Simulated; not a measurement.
# Au2RbI6, PBE: a self-consistent calculation at fixed positions

Program: an electronic-structure code (development build), plane waves with its own PAW datasets. The cell is a crystal's, with a point defect. It was generated, and needn't be a real material.

## Input

Lengths are in Å, energies in eV and positions fractional. Keys for the starting density, mixing and convergence are left out.

```yaml
crystal:
  lattice:
    - [3.158683, 3.822703, 5.962171]
    - [3.299039, -4.121087, 6.082498]
    - [8.594082, -0.154388, -0.136343]
  atoms:
    - { symbol: Au, position: [0.004829, 0.988968, 0.992767] }
    - { symbol: Au, position: [0.512192, 0.509973, 0.496804] }
    - { symbol: Rb, position: [0.284779, 0.2719, 0.229445] }
    - { symbol: I, position: [0.265282, 0.810641, 0.187456] }
    - { symbol: I, position: [0.200039, 0.735155, 0.813781] }
    - { symbol: I, position: [0.736145, 0.209127, 0.825996] }
    - { symbol: I, position: [0.79776, 0.278777, 0.183786] }
    - { symbol: I, position: [0.717607, 0.696778, 0.349668] }
    - { symbol: I, position: [0.2851, 0.280295, 0.65123] }
kpoints:
  mp_grid: { grid: [3, 3, 3], shift: [0.0, 0.0, 0.5] }
magnetization:
  spin_polarized: false
scf:
  occupations: { method: fermi_dirac }
  lower_state_search: "off"
hamiltonian:
  pseudopotentials: { kind: paw }
  xc: pbe
basis:
  ecutwfc: 420
```

## Result

- Free energy: -74645.8907 eV per cell, -8293.9879 eV per atom (its zero depends on the PAW datasets)
- Energy extrapolated to zero smearing: -74645.7731 eV per cell
- Valence electrons: 149
- k-points at the start of the run: 14
- Spin: not polarised

Electrons near each atom are the smooth valence density's integral over a sphere (radii in Å: Au 1.40, Rb 1.40, I 1.40). The spheres may overlap, only waves up to 11 Å⁻¹ are summed, and the values aren't ionic charges.

| Atom | Electrons |
|---|---|
| Au 1 | 17.98 |
| Au 2 | 17.87 |
| Rb 3 | 7.43 |
| I 4 | 15.08 |
| I 5 | 15.08 |
| I 6 | 15.12 |
| I 7 | 15.00 |
| I 8 | 15.20 |
| I 9 | 15.05 |

Long-wave Fourier components of the smooth valence density, as its integral over the cell times exp(-iG·r), in electrons:

| h k l | d, Å | Re | Im |
|---|---|---|---|
| 0 0 1 | 7.638 | 8.16 | -7.45 |
| 0 1 0 | 6.739 | -3.56 | -5.91 |
| 1 0 0 | 6.552 | -1.59 | -6.13 |
| 1 1 1 | 6.385 | 5.73 | 10.5 |
| 1 1 0 | 6.071 | 53.6 | -3.61 |
| 0 1 1 | 5.901 | 53.8 | 1.16 |
| 1 0 1 | 5.667 | 53.7 | 1.33 |
| 0 1 -1 | 4.490 | 22.5 | -4.46 |
| 1 0 -1 | 4.484 | 20.8 | -3.67 |
| 1 1 2 | 4.218 | 6.64 | 4.97 |
| 1 2 1 | 4.017 | 7.68 | -7.96 |
| 1 -1 0 | 3.969 | 9.96 | -6.65 |
| 1 1 -1 | 3.952 | 56.2 | -2.47 |
| 2 1 1 | 3.865 | 6.88 | -3.38 |

This state isn't known to be the ground state.
